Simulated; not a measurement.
# I2Li2O4H8, PBE: a self-consistent calculation at fixed positions

Program: an electronic-structure code (development build), plane waves with its own PAW datasets. The cell comes from a database entry, at a slightly scaled volume.

## Input

Lengths are in Å, energies in eV and positions fractional. Keys for the starting density, mixing and convergence are left out.

```yaml
crystal:
  lattice:
    - [5.495213, 0.0, 0.0]
    - [2.691365, 6.346628, 0.0]
    - [1.132473, 3.112644, 6.192482]
  atoms:
    - { symbol: I, position: [0.25309, 0.13252, 0.22338] }
    - { symbol: I, position: [0.74691, 0.86748, 0.77662] }
    - { symbol: Li, position: [0.297, 0.406, 0.48] }
    - { symbol: Li, position: [0.703, 0.594, 0.52] }
    - { symbol: O, position: [0.985, 0.7067, 0.308] }
    - { symbol: O, position: [0.015, 0.2933, 0.692] }
    - { symbol: O, position: [0.606, 0.4825, 0.3072] }
    - { symbol: O, position: [0.394, 0.5175, 0.6928] }
    - { symbol: H, position: [0.979161, 0.710554, 0.167861] }
    - { symbol: H, position: [0.020839, 0.289446, 0.832139] }
    - { symbol: H, position: [0.071801, 0.81468, 0.287168] }
    - { symbol: H, position: [0.928199, 0.18532, 0.712832] }
    - { symbol: H, position: [0.564661, 0.62891, 0.172618] }
    - { symbol: H, position: [0.435339, 0.37109, 0.827382] }
    - { symbol: H, position: [0.72709, 0.363156, 0.263887] }
    - { symbol: H, position: [0.27291, 0.636844, 0.736113] }
kpoints:
  mp_grid: { grid: [4, 3, 3], shift: [0.0, 0.0, 0.0] }
magnetization:
  spin_polarized: false
scf:
  occupations: { method: fermi_dirac }
  lower_state_search: "off"
hamiltonian:
  pseudopotentials: { kind: paw }
  xc: pbe
basis:
  ecutwfc: 420
```

## Result

- Free energy: -17839.5367 eV per cell, -1114.9710 eV per atom (its zero depends on the PAW datasets)
- Energy extrapolated to zero smearing: -17839.5367 eV per cell
- Valence electrons: 72
- k-points at the start of the run: 19
- Spin: not polarised

Electrons near each atom are the smooth valence density's integral over a sphere (radii in Å: I 1.40, Li 1.40, O 0.95, H 0.66). The spheres may overlap, only waves up to 11 Å⁻¹ are summed, and the values aren't ionic charges.

| Atom | Electrons |
|---|---|
| I 1 | 15.12 |
| I 2 | 15.12 |
| Li 3 | 3.04 |
| Li 4 | 3.04 |
| O 5 | 6.00 |
| O 6 | 6.00 |
| O 7 | 6.00 |
| O 8 | 6.00 |
| H 9 | 1.02 |
| H 10 | 1.02 |
| H 11 | 1.02 |
| H 12 | 1.02 |
| H 13 | 1.02 |
| H 14 | 1.02 |
| H 15 | 1.01 |
| H 16 | 1.01 |

Long-wave Fourier components of the smooth valence density, as its integral over the cell times exp(-iG·r), in electrons:

| h k l | d, Å | Re | Im |
|---|---|---|---|
| 0 0 1 | 6.192 | -7.04 | 0.00 |
| 0 1 0 | 5.671 | -0.42 | 0.00 |
| 0 1 1 | 5.626 | 1.44 | 0.00 |
| 1 0 0 | 5.057 | 1.65 | 0.00 |
| 1 1 0 | 4.714 | -14.4 | 0.00 |
| 1 1 1 | 4.599 | -17.0 | 0.00 |
| 1 0 -1 | 3.971 | 17.0 | 0.00 |
| 1 0 1 | 3.865 | -16.4 | 0.00 |
| 0 1 -1 | 3.476 | 17.0 | 0.00 |
| 0 1 2 | 3.445 | -16.7 | 0.00 |
| 1 2 1 | 3.337 | 0.81 | 0.00 |
| 1 -1 -1 | 3.260 | 30.1 | 0.00 |
| 1 1 -1 | 3.246 | 6.29 | 0.00 |
| 1 -1 0 | 3.238 | 23.9 | 0.00 |

This state isn't known to be the ground state.
